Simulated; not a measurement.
# H4La4S4Rb2, r2SCAN: a self-consistent calculation at fixed positions

Program: an electronic-structure code (development build), plane waves with its own PAW datasets. The cell is a stack of two films. It was generated, and needn't be a real material.

## Input

Lengths are in Å, energies in eV and positions fractional. Keys for the starting density, mixing and convergence are left out.

```yaml
crystal:
  lattice:
    - [4.238918, 0.021742, -0.152472]
    - [2.100628, -3.600482, -0.15431]
    - [-0.837531, 0.495206, 22.548734]
  atoms:
    - { symbol: H, position: [0.769345, 0.640069, 0.095223] }
    - { symbol: H, position: [0.17266, 0.923789, 0.232087] }
    - { symbol: H, position: [0.121318, 0.965209, 0.030872] }
    - { symbol: H, position: [0.458399, 0.325016, 0.17091] }
    - { symbol: La, position: [0.374817, 0.301331, 0.079155] }
    - { symbol: La, position: [0.701701, 0.627987, 0.209636] }
    - { symbol: La, position: [0.180548, 0.585875, 0.49747] }
    - { symbol: La, position: [0.615283, 0.847511, 0.866597] }
    - { symbol: S, position: [0.552805, 0.898962, 0.575175] }
    - { symbol: S, position: [0.931741, 0.268302, 0.930979] }
    - { symbol: S, position: [0.872945, 0.245679, 0.425867] }
    - { symbol: S, position: [0.195232, 0.577934, 0.791562] }
    - { symbol: Rb, position: [0.563969, 0.859957, 0.335894] }
    - { symbol: Rb, position: [0.887882, 0.247547, 0.684922] }
kpoints:
  mp_grid: { grid: [5, 5, 1], shift: [0.0, 0.5, 0.0] }
magnetization:
  spin_polarized: false
scf:
  occupations: { method: fermi_dirac }
  lower_state_search: "off"
hamiltonian:
  pseudopotentials: { kind: paw }
  xc: r2scan
basis:
  ecutwfc: 500
```

## Result

- Free energy: -35318.6826 eV per cell, -2522.7630 eV per atom (its zero depends on the PAW datasets)
- Energy extrapolated to zero smearing: -35318.6387 eV per cell
- Valence electrons: 90
- k-points at the start of the run: 13
- Spin: not polarised

Electrons near each atom are the smooth valence density's integral over a sphere (radii in Å: H 0.66, La 1.40, S 1.32, Rb 1.40). The spheres may overlap, only waves up to 11 Å⁻¹ are summed, and the values aren't ionic charges.

| Atom | Electrons |
|---|---|
| H 1 | 0.67 |
| H 2 | 0.68 |
| H 3 | 0.61 |
| H 4 | 0.73 |
| La 5 | 8.13 |
| La 6 | 8.28 |
| La 7 | 8.12 |
| La 8 | 8.20 |
| S 9 | 5.31 |
| S 10 | 5.40 |
| S 11 | 5.43 |
| S 12 | 5.36 |
| Rb 13 | 7.55 |
| Rb 14 | 7.47 |

Long-wave Fourier components of the smooth valence density, as its integral over the cell times exp(-iG·r), in electrons:

| h k l | d, Å | Re | Im |
|---|---|---|---|
| 0 0 1 | 22.488 | -0.68 | -1.49 |
| 0 0 2 | 11.244 | 1.23 | 3.11 |
| 0 0 3 | 7.496 | -11.9 | 0.43 |
| 0 0 4 | 5.622 | -3.92 | 0.13 |
| 0 0 5 | 4.497 | -8.18 | -5.74 |
| 0 0 6 | 3.748 | 0.09 | -10.2 |
| 1 0 0 | 3.670 | -3.83 | 6.48 |
| 1 0 -1 | 3.646 | -4.86 | -8.31 |
| 1 1 -1 | 3.632 | -1.05 | -4.18 |
| 1 1 0 | 3.629 | -8.69 | -6.16 |
| 0 1 0 | 3.609 | -3.28 | 1.85 |
| 1 0 1 | 3.599 | -1.56 | 7.69 |
| 0 1 -1 | 3.588 | -4.81 | -5.64 |
| 1 1 -2 | 3.543 | -2.55 | 9.89 |

This state isn't known to be the ground state.
